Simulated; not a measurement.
# Ba2Mn2O4, PBE +U: a self-consistent calculation at fixed positions

Program: an electronic-structure code (development build), plane waves with its own PAW datasets. The cell is a known structure type with other elements put in, then strained and with its atoms displaced. It was generated, and needn't be a real material.

## Input

Lengths are in Å, energies in eV and positions fractional. Keys for the starting density, mixing and convergence are left out.

```yaml
crystal:
  lattice:
    - [5.63891, 0.000647, 0.00463]
    - [0.000813, 7.110465, 0.013786]
    - [0.002843, 0.00673, 3.465244]
  atoms:
    - { symbol: Ba, position: [0.235112, 0.099734, 0.275442] }
    - { symbol: Ba, position: [0.787863, 0.887199, 0.753073] }
    - { symbol: Mn, position: [0.259221, 0.604814, 0.176767], spin: 4.5, spin_axis: [-0.02192, 0.75335, 0.65725] }
    - { symbol: Mn, position: [0.711674, 0.339202, 0.735837], spin: 4.5, spin_axis: [0.93019, 0.35887, 0.07714] }
    - { symbol: O, position: [0.766407, 0.110224, 0.33809] }
    - { symbol: O, position: [0.286834, 0.852182, 0.738084] }
    - { symbol: O, position: [0.756814, 0.604368, 0.204905] }
    - { symbol: O, position: [0.27488, 0.393538, 0.716363] }
kpoints:
  mp_grid: { grid: [3, 3, 5], shift: [0.5, 0.0, 0.5] }
magnetization:
  noncollinear: true
  spin_orbit: false
scf:
  occupations: { method: fermi_dirac }
hamiltonian:
  pseudopotentials: { kind: paw }
  xc: pbe
  hubbard:
    projectors: all-electron-ortho-atomic
    sites: [{ species: Mn, l: d, u_eff: 2.31 }]
total_charge: -2
basis:
  ecutwfc: 420
```

## Result

- Free energy: -21944.9654 eV per cell, -2743.1207 eV per atom (its zero depends on the PAW datasets)
- Energy extrapolated to zero smearing: -21944.9069 eV per cell
- Valence electrons: 76
- k-points at the start of the run: 45
- Spin: spinor wavefunctions
- Total spin moment of the cell: about (4.6, 6.1, 4.1) μB

Electrons near each atom are the smooth valence density's integral over a sphere (radii in Å: Ba 1.40, Mn 1.40, O 0.95). The spheres may overlap, only waves up to 11 Å⁻¹ are summed, and the values aren't ionic charges. The spin moments are the program's own, under a smooth weight round each atom that overlaps its neighbours', so an atom can show some of a neighbour's spin and they needn't add up to the total.

| Atom | Electrons | Spin moment (x, y, z), μB |
|---|---|---|
| Ba 1 | 7.68 | -0.04, -0.05, -0.03 |
| Ba 2 | 7.80 | -0.02, -0.02, -0.02 |
| Mn 3 | 13.87 | 2.14, 2.89, 1.97 |
| Mn 4 | 13.96 | 2.08, 2.66, 1.78 |
| O 5 | 5.75 | 0.06, 0.08, 0.05 |
| O 6 | 5.65 | 0.04, 0.06, 0.04 |
| O 7 | 5.55 | 0.06, 0.07, 0.05 |
| O 8 | 5.59 | 0.11, 0.15, 0.10 |

Eigenvalues of the Hubbard occupation matrices (spin and orbital together):

- Mn 3 3d: 0.04 0.07 0.07 0.10 0.19 0.99 0.99 1.00 1.00 1.00
- Mn 4 3d: 0.04 0.05 0.05 0.10 0.47 0.98 0.99 0.99 0.99 1.00

Long-wave Fourier components of the smooth valence density, as its integral over the cell times exp(-iG·r), in electrons:

| h k l | d, Å | Re | Im |
|---|---|---|---|
| 0 1 0 | 7.110 | -6.91 | -1.84 |
| 1 0 0 | 5.639 | -2.92 | -0.27 |
| 1 1 0 | 4.419 | 15.3 | 5.79 |
| 1 -1 0 | 4.418 | -7.73 | 1.78 |
| 0 2 0 | 3.555 | 1.95 | -0.65 |
| 0 0 1 | 3.465 | 0.76 | 2.13 |
| 0 1 1 | 3.120 | 3.59 | 8.21 |
| 0 1 -1 | 3.110 | -15.5 | 5.24 |
| 1 2 0 | 3.008 | -6.75 | -8.77 |
| 1 -2 0 | 3.007 | 9.66 | -1.88 |
| 1 0 1 | 2.954 | -8.95 | -8.44 |
| 1 0 -1 | 2.950 | 8.80 | -0.90 |
| 2 0 0 | 2.820 | -41.1 | 1.90 |
| 1 1 1 | 2.732 | 3.87 | 5.38 |

This state isn't known to be the ground state.
